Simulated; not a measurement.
# MgN2Be2, a composed functional: a self-consistent calculation at fixed positions

Program: an electronic-structure code (development build), plane waves with its own PAW datasets. The cell matches entry 1535035 of the Crystallography Open Database, at 1.021 times its volume per atom.

## Input

Lengths are in Å, energies in eV and positions fractional. Keys for the starting density, mixing and convergence are left out.

```yaml
crystal:
  lattice:
    - [1.487847, 2.577022, 0.0]
    - [-1.487847, 2.577022, 0.0]
    - [0.0, 0.0, 5.123111]
  atoms:
    - { symbol: Mg, position: [0.0, 0.0, 0.0] }
    - { symbol: "N", position: [0.33333, 0.33334, 0.2759] }
    - { symbol: "N", position: [0.66667, 0.66666, 0.7241] }
    - { symbol: Be, position: [0.33333, 0.33334, 0.622] }
    - { symbol: Be, position: [0.66667, 0.66666, 0.378] }
kpoints:
  mp_grid: { grid: [5, 5, 2], shift: [0, 0, 0] }
magnetization:
  spin_polarized: false
scf:
  occupations: { method: cold, width: 0.0661 }
hamiltonian:
  pseudopotentials: { kind: paw }
  xc:
    exchange: pbe
    correlation: pbe
    exx: { coeff: 0.292, omega: 0.31 }
basis:
  ecutwfc: 420
```

## Result

The hybrid ran on the mesh above. Its free energy and density were then corrected to a 7×7×4 mesh, by adding the change that a PBE run showed between the two meshes.

- Free energy: -2883.0320 eV per cell, -576.6064 eV per atom (its zero depends on the PAW datasets)
- Valence electrons: 24
- k-points at the start of the run: 10
- Spin: not polarised

Electrons near each atom are the smooth valence density's integral over a sphere (radii in Å: Mg 1.40, N 1.02, Be 1.31). The spheres may overlap, only waves up to 11 Å⁻¹ are summed, and the values aren't ionic charges.

| Atom | Electrons |
|---|---|
| Mg 1 | 9.57 |
| N 2 | 5.13 |
| N 3 | 5.13 |
| Be 4 | 3.48 |
| Be 5 | 3.48 |

Long-wave Fourier components of the smooth valence density, as the integral over the cell of the density times exp(-iG·r), in electrons:

| h k l | d, Å | Re | Im |
|---|---|---|---|
| 0 0 1 | 5.123 | 5.28 | 0.00 |
| 0 1 0 | 2.577 | 3.19 | 0.00 |
| 1 0 0 | 2.577 | 3.19 | 0.00 |
| 1 1 0 | 2.577 | 3.19 | 0.00 |
| 0 0 2 | 2.562 | 0.81 | 0.00 |
| 0 1 1 | 2.302 | 2.59 | 0.00 |
| 0 1 -1 | 2.302 | 11.2 | 0.00 |
| 1 0 1 | 2.302 | 2.59 | 0.00 |
| 1 0 -1 | 2.302 | 11.2 | 0.00 |
| 1 1 1 | 2.302 | 11.2 | 0.00 |
| 1 1 -1 | 2.302 | 2.59 | 0.00 |
| 0 1 2 | 1.817 | 7.90 | 0.00 |
| 0 1 -2 | 1.817 | 6.11 | 0.00 |
| 1 0 2 | 1.817 | 7.90 | 0.00 |

This state isn't known to be the ground state.
